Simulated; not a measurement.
# Ba3P3Na3, a composed functional: a self-consistent calculation at fixed positions

Program: an electronic-structure code (development build), plane waves with its own PAW datasets. The cell matches entry 8104015 of the Crystallography Open Database, at 0.983 times its volume per atom.

## Input

Lengths are in Å, energies in eV and positions fractional. Keys for the starting density, mixing and convergence are left out.

```yaml
crystal:
  lattice:
    - [3.947532, 6.837325, 0.0]
    - [-3.947532, 6.837325, 0.0]
    - [0.0, 0.0, 4.649537]
  atoms:
    - { symbol: Ba, position: [0.58525, 0.41475, 0.5] }
    - { symbol: Ba, position: [0.41475, 0.0, 0.5] }
    - { symbol: Ba, position: [0.0, 0.58525, 0.5] }
    - { symbol: P, position: [0.33333, 0.33334, 0.0] }
    - { symbol: P, position: [0.66667, 0.66666, 0.0] }
    - { symbol: Na, position: [0.238, 0.762, 0.0] }
    - { symbol: Na, position: [0.762, 0.0, 0.0] }
    - { symbol: Na, position: [0.0, 0.238, 0.0] }
    - { symbol: P, position: [0.0, 0.0, 0.5] }
kpoints:
  mp_grid: { grid: [3, 3, 4], shift: [0.0, 0.0, 0.0] }
magnetization:
  spin_polarized: false
scf:
  occupations: { method: fermi_dirac }
  lower_state_search: "off"
hamiltonian:
  pseudopotentials: { kind: paw }
  xc:
    exchange: { pbe: { weight: 1.0, kappa: 0.974, mu: 0.136 } }
    correlation: pbe
basis:
  ecutwfc: 420
```

## Result

- Free energy: -24256.4882 eV per cell, -2695.1654 eV per atom (its zero depends on the PAW datasets)
- Energy extrapolated to zero smearing: -24256.4873 eV per cell
- Valence electrons: 72
- k-points at the start of the run: 9
- Spin: not polarised

Electrons near each atom are the smooth valence density's integral over a sphere (radii in Å: Ba 1.40, P 1.39, Na 1.40). The spheres may overlap, only waves up to 11 Å⁻¹ are summed, and the values aren't ionic charges.

| Atom | Electrons |
|---|---|
| Ba 1 | 7.38 |
| Ba 2 | 7.38 |
| Ba 3 | 7.38 |
| P 4 | 4.34 |
| P 5 | 4.34 |
| Na 6 | 8.33 |
| Na 7 | 8.33 |
| Na 8 | 8.33 |
| P 9 | 4.32 |

Long-wave Fourier components of the smooth valence density, as its integral over the cell times exp(-iG·r), in electrons:

| h k l | d, Å | Re | Im |
|---|---|---|---|
| 0 1 0 | 6.837 | 3.86 | 0.00 |
| 1 0 0 | 6.837 | 3.86 | 0.00 |
| 1 1 0 | 6.837 | 3.86 | 0.00 |
| 0 0 1 | 4.649 | 8.43 | 0.00 |
| 1 2 0 | 3.947 | -3.49 | 3.76 |
| 1 -1 0 | 3.947 | -3.49 | 3.76 |
| 2 1 0 | 3.947 | -3.49 | -3.76 |
| 0 1 1 | 3.845 | 6.19 | 0.00 |
| 0 1 -1 | 3.845 | 6.19 | 0.00 |
| 1 0 1 | 3.845 | 6.19 | 0.00 |
| 1 0 -1 | 3.845 | 6.19 | 0.00 |
| 1 1 1 | 3.845 | 6.19 | 0.00 |
| 1 1 -1 | 3.845 | 6.19 | 0.00 |
| 0 2 0 | 3.419 | 1.50 | 0.00 |

This state isn't known to be the ground state.
